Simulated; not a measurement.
# K4O4Ag4, a composed functional: a self-consistent calculation at fixed positions

Program: an electronic-structure code (development build), plane waves with its own PAW datasets. The cell is strained, with displaced atoms. It was generated, and needn't be a real material.

## Input

Lengths are in Å, energies in eV and positions fractional. Keys for the starting density, mixing and convergence are left out.

```yaml
crystal:
  lattice:
    - [0.116813, -0.03995, 5.509534]
    - [4.96345, -5.020099, 2.897178]
    - [4.948989, 5.122452, -2.684941]
  atoms:
    - { symbol: K, position: [0.767978, 0.193396, 0.176204] }
    - { symbol: K, position: [0.037558, 0.17399, 0.802492] }
    - { symbol: K, position: [0.758032, 0.825319, 0.81103] }
    - { symbol: K, position: [0.399716, 0.825724, 0.165522] }
    - { symbol: O, position: [0.244855, 0.197509, 0.191588] }
    - { symbol: O, position: [0.521027, 0.205614, 0.797385] }
    - { symbol: O, position: [0.25762, 0.811925, 0.79976] }
    - { symbol: O, position: [0.936118, 0.800259, 0.202671] }
    - { symbol: Ag, position: [0.380515, 0.216224, 0.497502] }
    - { symbol: Ag, position: [0.392228, 0.517232, 0.784637] }
    - { symbol: Ag, position: [0.118606, 0.795805, 0.511308] }
    - { symbol: Ag, position: [0.083554, 0.508712, 0.196829] }
kpoints:
  mp_grid: { grid: [4, 3, 3], shift: [0.5, 0.0, 0.0] }
magnetization:
  spin_polarized: false
scf:
  occupations: { method: fermi_dirac }
  lower_state_search: "off"
hamiltonian:
  pseudopotentials: { kind: paw }
  xc: { exchange: { rpw86: 0.89, pbe: 0.11 }, correlation: pbe }
basis:
  ecutwfc: 420
```

## Result

- Free energy: -39031.1019 eV per cell, -3252.5918 eV per atom (its zero depends on the PAW datasets)
- Energy extrapolated to zero smearing: -39031.1018 eV per cell
- Valence electrons: 136
- k-points at the start of the run: 18
- Spin: not polarised

Electrons near each atom are the smooth valence density's integral over a sphere (radii in Å: K 1.40, O 0.95, Ag 1.40). The spheres may overlap, only waves up to 11 Å⁻¹ are summed, and the values aren't ionic charges.

| Atom | Electrons |
|---|---|
| K 1 | 7.87 |
| K 2 | 7.89 |
| K 3 | 7.87 |
| K 4 | 7.89 |
| O 5 | 5.53 |
| O 6 | 5.53 |
| O 7 | 5.60 |
| O 8 | 5.54 |
| Ag 9 | 18.03 |
| Ag 10 | 18.10 |
| Ag 11 | 18.09 |
| Ag 12 | 18.11 |

Long-wave Fourier components of the smooth valence density, as the integral over the cell of the density times exp(-iG·r), in electrons:

| h k l | d, Å | Re | Im |
|---|---|---|---|
| 0 0 1 | 7.147 | -5.03 | 2.51 |
| 0 1 0 | 6.999 | -5.05 | 1.92 |
| 0 1 -1 | 5.050 | -7.32 | 0.19 |
| 0 1 1 | 4.952 | -11.7 | 2.20 |
| 1 1 0 | 4.902 | 2.64 | 33.2 |
| 1 1 -1 | 4.865 | 0.45 | -39.9 |
| 1 0 0 | 4.803 | 3.16 | -40.0 |
| 1 0 -1 | 4.727 | -0.55 | 41.0 |
| 0 0 2 | 3.573 | -26.9 | -6.90 |
| 1 1 1 | 3.532 | -2.07 | 10.4 |
| 1 2 -1 | 3.523 | 2.30 | -8.45 |
| 1 2 0 | 3.520 | 0.36 | 8.74 |
| 1 0 1 | 3.512 | 3.20 | -6.70 |
| 0 2 0 | 3.499 | -26.8 | -1.04 |

This state isn't known to be the ground state.
